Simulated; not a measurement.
# TlBiF4, r2SCAN: a self-consistent calculation at fixed positions

Program: an electronic-structure code (development build), plane waves with its own PAW datasets. The cell is a known structure type with other elements put in, at an estimated volume. It was generated, and needn't be a real material.

## Input

Lengths are in Å, energies in eV and positions fractional. Keys for the starting density, mixing and convergence are left out.

```yaml
crystal:
  lattice:
    - [3.850588, 0.0, 0.0]
    - [0.0, 3.850588, 0.0]
    - [0.0, 0.0, 6.767652]
  atoms:
    - { symbol: Tl, position: [0.5, 0.5, 0.5] }
    - { symbol: Bi, position: [0.0, 0.0, 0.0] }
    - { symbol: F, position: [0.5, 0.0, 0.0] }
    - { symbol: F, position: [0.0, 0.5, 0.0] }
    - { symbol: F, position: [0.0, 0.0, 0.2737] }
    - { symbol: F, position: [0.0, 0.0, 0.7263] }
kpoints:
  mp_grid: { grid: [5, 5, 3], shift: [0.0, 0.0, 0.0] }
magnetization:
  spin_polarized: false
scf:
  occupations: { method: fermi_dirac }
  lower_state_search: "off"
hamiltonian:
  pseudopotentials: { kind: paw }
  xc: r2scan
basis:
  ecutwfc: 500
```

## Result

- Free energy: -27102.9219 eV per cell, -4517.1537 eV per atom (its zero depends on the PAW datasets)
- Energy extrapolated to zero smearing: -27102.8924 eV per cell
- Valence electrons: 56
- k-points at the start of the run: 12
- Spin: not polarised

Electrons near each atom are the smooth valence density's integral over a sphere (radii in Å: Tl 1.40, Bi 1.40, F 0.96). The spheres may overlap, only waves up to 11 Å⁻¹ are summed, and the values aren't ionic charges.

| Atom | Electrons |
|---|---|
| Tl 1 | 11.14 |
| Bi 2 | 14.39 |
| F 3 | 6.97 |
| F 4 | 6.97 |
| F 5 | 6.85 |
| F 6 | 6.85 |

Long-wave Fourier components of the smooth valence density, as the integral over the cell of the density times exp(-iG·r), in electrons:

| h k l | d, Å | Re | Im |
|---|---|---|---|
| 0 0 1 | 6.768 | 12.8 | 0.00 |
| 0 1 0 | 3.851 | 13.4 | 0.00 |
| 1 0 0 | 3.851 | 13.4 | 0.00 |
| 0 0 2 | 3.384 | 17.0 | 0.00 |
| 0 1 1 | 3.347 | 14.7 | 0.00 |
| 0 1 -1 | 3.347 | 14.7 | 0.00 |
| 1 0 1 | 3.347 | 14.7 | 0.00 |
| 1 0 -1 | 3.347 | 14.7 | 0.00 |
| 1 1 0 | 2.723 | 13.3 | 0.00 |
| 1 -1 0 | 2.723 | 13.3 | 0.00 |
| 0 1 2 | 2.542 | -8.72 | 0.00 |
| 0 1 -2 | 2.542 | -8.72 | 0.00 |
| 1 0 2 | 2.542 | -8.72 | 0.00 |
| 1 0 -2 | 2.542 | -8.72 | 0.00 |

This state isn't known to be the ground state.
